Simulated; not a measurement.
# SnTl2Cl6, a composed functional: a self-consistent calculation at fixed positions

Program: an electronic-structure code (development build), plane waves with its own PAW datasets. The cell matches entry 1010177 of the Crystallography Open Database, at 1.012 times its volume per atom.

## Input

Lengths are in Å, energies in eV and positions fractional. Keys for the starting density, mixing and convergence are left out.

```yaml
crystal:
  lattice:
    - [0.0, 5.004885, 5.004885]
    - [5.004885, 0.0, 5.004885]
    - [5.004885, 5.004885, 0.0]
  atoms:
    - { symbol: Sn, position: [0.0, 0.0, 0.0] }
    - { symbol: Tl, position: [0.25, 0.25, 0.25] }
    - { symbol: Tl, position: [0.75, 0.75, 0.75] }
    - { symbol: Cl, position: [0.76, 0.24, 0.24] }
    - { symbol: Cl, position: [0.24, 0.76, 0.24] }
    - { symbol: Cl, position: [0.24, 0.76, 0.76] }
    - { symbol: Cl, position: [0.76, 0.24, 0.76] }
    - { symbol: Cl, position: [0.24, 0.24, 0.76] }
    - { symbol: Cl, position: [0.76, 0.76, 0.24] }
kpoints:
  mp_grid: { grid: [3, 3, 3], shift: [0.0, 0.0, 0.0] }
magnetization:
  spin_polarized: false
scf:
  occupations: { method: fermi_dirac }
  lower_state_search: "off"
hamiltonian:
  pseudopotentials: { kind: paw }
  xc:
    exchange: { pbe: { weight: 1.0, kappa: 0.939, mu: 0.2332 } }
    correlation: pbe
basis:
  ecutwfc: 420
```

## Result

- Free energy: -35491.7962 eV per cell, -3943.5329 eV per atom (its zero depends on the PAW datasets)
- Energy extrapolated to zero smearing: -35491.7962 eV per cell
- Valence electrons: 82
- k-points at the start of the run: 4
- Spin: not polarised

Electrons near each atom are the smooth valence density's integral over a sphere (radii in Å: Sn 1.40, Tl 1.40, Cl 1.28). The spheres may overlap, only waves up to 11 Å⁻¹ are summed, and the values aren't ionic charges.

| Atom | Electrons |
|---|---|
| Sn 1 | 12.42 |
| Tl 2 | 11.08 |
| Tl 3 | 11.08 |
| Cl 4 | 6.24 |
| Cl 5 | 6.24 |
| Cl 6 | 6.24 |
| Cl 7 | 6.24 |
| Cl 8 | 6.24 |
| Cl 9 | 6.24 |

Long-wave Fourier components of the smooth valence density, as its integral over the cell times exp(-iG·r), in electrons:

| h k l | d, Å | Re | Im |
|---|---|---|---|
| 0 0 1 | 5.779 | 13.8 | 0.00 |
| 0 1 0 | 5.779 | 13.8 | 0.00 |
| 1 0 0 | 5.779 | 13.8 | 0.00 |
| 1 1 1 | 5.779 | 13.8 | 0.00 |
| 0 1 1 | 5.005 | 2.13 | 0.00 |
| 1 0 1 | 5.005 | 2.13 | 0.00 |
| 1 1 0 | 5.005 | 2.13 | 0.00 |
| 1 2 1 | 3.539 | 16.6 | 0.00 |
| 2 1 1 | 3.539 | 16.6 | 0.00 |
| 0 1 -1 | 3.539 | 16.6 | 0.00 |
| 1 0 -1 | 3.539 | 16.6 | 0.00 |
| 1 1 2 | 3.539 | 16.6 | 0.00 |
| 1 -1 0 | 3.539 | 16.6 | 0.00 |
| 0 1 2 | 3.018 | 7.63 | 0.00 |

This state isn't known to be the ground state.
